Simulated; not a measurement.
# Pb4O2F2Cl2, BLYP: a self-consistent calculation at fixed positions

Program: an electronic-structure code (development build), plane waves with its own PAW datasets. The cell is strained, with displaced atoms. It was generated, and needn't be a real material.

## Input

Lengths are in Å, energies in eV and positions fractional. Keys for the starting density, mixing and convergence are left out.

```yaml
crystal:
  lattice:
    - [-5.777701, -0.169147, 0.072564]
    - [-0.169289, -6.033248, -0.097925]
    - [0.005126, 3.123843, 6.231025]
  atoms:
    - { symbol: Pb, position: [0.769314, 0.871564, 0.288001] }
    - { symbol: Pb, position: [0.201301, 0.389665, 0.30022] }
    - { symbol: Pb, position: [0.791628, 0.601111, 0.694698] }
    - { symbol: Pb, position: [0.247291, 0.075647, 0.692312] }
    - { symbol: O, position: [0.997666, 0.285224, 0.476481] }
    - { symbol: O, position: [0.972879, 0.729668, 0.499593] }
    - { symbol: F, position: [0.497028, 0.236, 0.480255] }
    - { symbol: F, position: [0.511921, 0.776238, 0.511928] }
    - { symbol: Cl, position: [0.767961, 0.258193, 0.992443] }
    - { symbol: Cl, position: [0.214425, 0.778352, 0.058703] }
kpoints:
  mp_grid: { grid: [3, 4, 3], shift: [0.0, 0.5, 0.0] }
magnetization:
  spin_polarized: false
scf:
  occupations: { method: fermi_dirac }
  lower_state_search: "off"
hamiltonian:
  pseudopotentials: { kind: paw }
  xc: blyp
basis:
  ecutwfc: 420
```

## Result

- Free energy: -52672.4277 eV per cell, -5267.2428 eV per atom (its zero depends on the PAW datasets)
- Energy extrapolated to zero smearing: -52672.4277 eV per cell
- Valence electrons: 96
- k-points at the start of the run: 18
- Spin: not polarised

Electrons near each atom are the smooth valence density's integral over a sphere (radii in Å: Pb 1.40, O 0.95, F 0.96, Cl 1.28). The spheres may overlap, only waves up to 11 Å⁻¹ are summed, and the values aren't ionic charges.

| Atom | Electrons |
|---|---|
| Pb 1 | 11.83 |
| Pb 2 | 12.09 |
| Pb 3 | 12.04 |
| Pb 4 | 11.79 |
| O 5 | 5.72 |
| O 6 | 5.69 |
| F 7 | 6.68 |
| F 8 | 6.72 |
| Cl 9 | 6.18 |
| Cl 10 | 6.19 |

Long-wave Fourier components of the smooth valence density, as its integral over the cell times exp(-iG·r), in electrons:

| h k l | d, Å | Re | Im |
|---|---|---|---|
| 0 0 1 | 6.178 | -27.2 | -3.70 |
| 1 0 0 | 5.769 | 7.86 | 1.65 |
| 0 1 -1 | 5.489 | 1.52 | -1.95 |
| 0 1 0 | 5.341 | 0.41 | 2.26 |
| 1 0 1 | 4.274 | 0.00 | -2.29 |
| 1 0 -1 | 4.161 | 2.80 | 2.15 |
| 1 1 -1 | 4.061 | -4.31 | -0.09 |
| 1 1 0 | 4.049 | -20.6 | -2.42 |
| 1 -1 1 | 3.898 | 15.8 | -1.07 |
| 1 -1 0 | 3.802 | 7.71 | -4.22 |
| 0 1 -2 | 3.456 | -7.97 | -0.17 |
| 0 1 1 | 3.346 | 0.36 | 0.53 |
| 0 0 2 | 3.089 | 1.55 | -2.17 |
| 0 2 -1 | 3.011 | -17.4 | -6.55 |

This state isn't known to be the ground state.
